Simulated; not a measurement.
# Tl2Ge2Se4, a composed functional: a self-consistent calculation at fixed positions

Program: an electronic-structure code (development build), plane waves with its own PAW datasets. The cell is a known structure type with other elements put in, at an estimated volume. It was generated, and needn't be a real material.

## Input

Lengths are in Å, energies in eV and positions fractional. Keys for the starting density, mixing and convergence are left out.

```yaml
crystal:
  lattice:
    - [0.0, 0.0, 6.430853]
    - [4.035192, -4.035192, 3.215427]
    - [4.035192, 4.035192, -3.215427]
  atoms:
    - { symbol: Tl, position: [0.25, 0.0, 0.0] }
    - { symbol: Tl, position: [0.75, 0.0, 0.0] }
    - { symbol: Ge, position: [0.75, 0.5, 0.5] }
    - { symbol: Ge, position: [0.25, 0.5, 0.5] }
    - { symbol: Se, position: [0.657, 0.5, 0.814] }
    - { symbol: Se, position: [0.157, 0.186, 0.5] }
    - { symbol: Se, position: [0.343, 0.5, 0.186] }
    - { symbol: Se, position: [0.843, 0.814, 0.5] }
kpoints:
  mp_grid: { grid: [4, 3, 3], shift: [0.0, 0.0, 0.0] }
magnetization:
  spin_polarized: false
scf:
  occupations: { method: fermi_dirac }
  lower_state_search: "off"
hamiltonian:
  pseudopotentials: { kind: paw }
  xc:
    exchange: { pbe: { weight: 1.0, kappa: 1.023, mu: 0.1615 } }
    correlation: lda
basis:
  ecutwfc: 420
```

## Result

- Free energy: -53413.5025 eV per cell, -6676.6878 eV per atom (its zero depends on the PAW datasets)
- Energy extrapolated to zero smearing: -53413.4452 eV per cell
- Valence electrons: 118
- k-points at the start of the run: 14
- Spin: not polarised

Electrons near each atom are the smooth valence density's integral over a sphere (radii in Å: Tl 1.40, Ge 1.40, Se 1.40). The spheres may overlap, only waves up to 11 Å⁻¹ are summed, and the values aren't ionic charges.

| Atom | Electrons |
|---|---|
| Tl 1 | 11.14 |
| Tl 2 | 11.14 |
| Ge 3 | 13.11 |
| Ge 4 | 13.11 |
| Se 5 | 15.12 |
| Se 6 | 15.12 |
| Se 7 | 15.12 |
| Se 8 | 15.12 |

Long-wave Fourier components of the smooth valence density, as its integral over the cell times exp(-iG·r), in electrons:

| h k l | d, Å | Re | Im |
|---|---|---|---|
| 0 0 1 | 5.707 | -20.6 | 0.00 |
| 0 1 0 | 5.707 | -20.6 | 0.00 |
| 0 1 -1 | 4.035 | 20.0 | 0.00 |
| 0 1 1 | 4.035 | 20.0 | 0.00 |
| 2 1 -1 | 3.215 | 11.0 | 0.00 |
| 1 0 1 | 3.147 | -34.6 | 0.00 |
| 1 1 -2 | 3.147 | -34.6 | 0.00 |
| 1 0 -2 | 3.147 | 34.6 | 0.00 |
| 1 1 1 | 3.147 | 34.6 | 0.00 |
| 1 2 -1 | 3.147 | 34.6 | 0.00 |
| 1 -1 0 | 3.147 | 34.6 | 0.00 |
| 1 -1 -1 | 3.147 | -34.6 | 0.00 |
| 1 2 0 | 3.147 | -34.6 | 0.00 |
| 0 0 2 | 2.853 | 38.2 | 0.00 |

This state isn't known to be the ground state.
